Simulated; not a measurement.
# RbCuO3, HSE06: a self-consistent calculation at fixed positions

Program: an electronic-structure code (development build), plane waves with its own PAW datasets. The cell is a known structure type with other elements put in, at an estimated volume. It was generated, and needn't be a real material.

## Input

Lengths are in Å, energies in eV and positions fractional. Keys for the starting density, mixing and convergence are left out.

```yaml
crystal:
  lattice:
    - [4.11632106, 0.0, 0.0]
    - [0.0, 4.11632106, 0.0]
    - [0.0, 0.0, 4.11632106]
  atoms:
    - { symbol: Rb, position: [0.5, 0.5, 0.5], spin: 0.0 }
    - { symbol: Cu, position: [0.0, 0.0, 0.0], spin: 1.0 }
    - { symbol: O, position: [0.5, 0.0, 0.0], spin: 0.0 }
    - { symbol: O, position: [0.0, 0.5, 0.0], spin: 0.0 }
    - { symbol: O, position: [0.0, 0.0, 0.5], spin: 0.0 }
kpoints:
  mp_grid: { grid: [5, 5, 5], shift: [0, 0, 0] }
magnetization:
  spin_polarized: true
scf:
  occupations: { method: gaussian, width: 0.022 }
hamiltonian:
  pseudopotentials: { kind: paw }
  xc: hse06
basis:
  ecutwfc: 420
```

## Result

- Free energy: -11588.2281 eV per cell, -2317.6456 eV per atom (its zero depends on the PAW datasets)
- Energy extrapolated to zero smearing: -11588.2280 eV per cell
- Valence electrons: 46
- k-points at the start of the run: 10
- Spin: collinear
- Total spin moment of the cell: about 4.0 μB

Electrons near each atom are the smooth valence density's integral over a sphere (radii in Å: Rb 1.40, Cu 1.40, O 0.95). The spheres may overlap, only waves up to 11 Å⁻¹ are summed, and the values aren't ionic charges. The spin moments are the program's own, from other spheres that don't overlap.

| Atom | Electrons | Spin moment, μB |
|---|---|---|
| Rb 1 | 7.49 | 0.02 |
| Cu 2 | 18.73 | 0.87 |
| O 3 | 5.43 | 0.90 |
| O 4 | 5.41 | 0.95 |
| O 5 | 5.41 | 0.95 |

Long-wave Fourier components of the smooth valence density, as its integral over the cell times exp(-iG·r), in electrons:

| h k l | d, Å | Re | Im |
|---|---|---|---|
| 0 0 1 | 4.116 | 15.5 | 0.00 |
| 0 1 0 | 4.116 | 15.5 | 0.00 |
| 1 0 0 | 4.116 | 15.5 | 0.00 |
| 0 1 1 | 2.911 | 13.9 | 0.00 |
| 0 1 -1 | 2.911 | 13.9 | 0.00 |
| 1 0 1 | 2.911 | 13.9 | 0.00 |
| 1 0 -1 | 2.911 | 13.9 | 0.00 |
| 1 1 0 | 2.911 | 13.9 | 0.00 |
| 1 -1 0 | 2.911 | 13.9 | 0.00 |
| 1 1 1 | 2.377 | -0.95 | 0.00 |
| 1 1 -1 | 2.377 | -0.95 | 0.00 |
| 1 -1 1 | 2.377 | -0.95 | 0.00 |
| 1 -1 -1 | 2.377 | -0.95 | 0.00 |
| 0 0 2 | 2.058 | 22.7 | 0.00 |

This state isn't known to be the ground state.
